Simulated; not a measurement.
# O4C4H2Li2, a composed functional: a self-consistent calculation at fixed positions

Program: an electronic-structure code (development build), plane waves with its own PAW datasets. The cell is strained, with displaced atoms. It was generated, and needn't be a real material.

## Input

Lengths are in Å, energies in eV and positions fractional. Keys for the starting density, mixing and convergence are left out.

```yaml
crystal:
  lattice:
    - [3.241392, 0.08578, -0.075308]
    - [1.063472, 4.780911, 0.010744]
    - [0.306307, 1.688923, 7.260873]
  atoms:
    - { symbol: O, position: [0.879192, 0.83, 0.704194] }
    - { symbol: O, position: [0.125548, 0.197369, 0.292297] }
    - { symbol: O, position: [0.617409, 0.252089, 0.634729] }
    - { symbol: O, position: [0.399112, 0.734812, 0.363163] }
    - { symbol: C, position: [0.840979, 0.078304, 0.745537] }
    - { symbol: C, position: [0.189276, 0.946445, 0.242202] }
    - { symbol: C, position: [0.915224, 0.094262, 0.944036] }
    - { symbol: C, position: [0.081764, 0.897002, 0.049879] }
    - { symbol: H, position: [0.863713, 0.344589, 0.935332] }
    - { symbol: H, position: [0.114042, 0.673343, 0.055147] }
    - { symbol: Li, position: [0.397632, 0.666897, 0.608997] }
    - { symbol: Li, position: [0.569622, 0.312013, 0.363433] }
kpoints:
  mp_grid: { grid: [6, 4, 3], shift: [0.0, 0.0, 0.5] }
magnetization:
  spin_polarized: false
scf:
  occupations: { method: fermi_dirac }
  lower_state_search: "off"
hamiltonian:
  pseudopotentials: { kind: paw }
  xc: { exchange: r2scan, correlation: pbe }
basis:
  ecutwfc: 500
```

## Result

- Free energy: -3722.4702 eV per cell, -310.2058 eV per atom (its zero depends on the PAW datasets)
- Energy extrapolated to zero smearing: -3722.4702 eV per cell
- Valence electrons: 48
- k-points at the start of the run: 38
- Spin: not polarised

Electrons near each atom are the smooth valence density's integral over a sphere (radii in Å: O 0.95, C 1.06, H 0.66, Li 1.40). The spheres may overlap, only waves up to 11 Å⁻¹ are summed, and the values aren't ionic charges.

| Atom | Electrons |
|---|---|
| O 1 | 6.00 |
| O 2 | 5.95 |
| O 3 | 6.22 |
| O 4 | 6.03 |
| C 5 | 5.94 |
| C 6 | 5.22 |
| C 7 | 5.05 |
| C 8 | 5.11 |
| H 9 | 0.76 |
| H 10 | 0.89 |
| Li 11 | 3.92 |
| Li 12 | 3.97 |

Long-wave Fourier components of the smooth valence density, as its integral over the cell times exp(-iG·r), in electrons:

| h k l | d, Å | Re | Im |
|---|---|---|---|
| 0 0 1 | 7.253 | -5.94 | -0.19 |
| 0 1 0 | 4.620 | 11.4 | -0.70 |
| 0 1 1 | 4.388 | 4.43 | 1.17 |
| 0 0 2 | 3.627 | -9.19 | -0.34 |
| 0 1 -1 | 3.541 | 4.68 | -0.77 |
| 0 1 2 | 3.244 | -3.08 | 0.54 |
| 1 0 0 | 3.145 | 3.47 | -0.14 |
| 1 1 0 | 2.956 | 14.2 | 0.47 |
| 1 0 -1 | 2.921 | 23.3 | -1.11 |
| 1 1 1 | 2.857 | -13.9 | 1.08 |
| 1 0 1 | 2.850 | -3.66 | 0.99 |
| 1 1 -1 | 2.632 | 11.6 | -1.68 |
| 0 1 -2 | 2.576 | -4.51 | 1.86 |
| 1 1 2 | 2.436 | 10.8 | -0.61 |

This state isn't known to be the ground state.
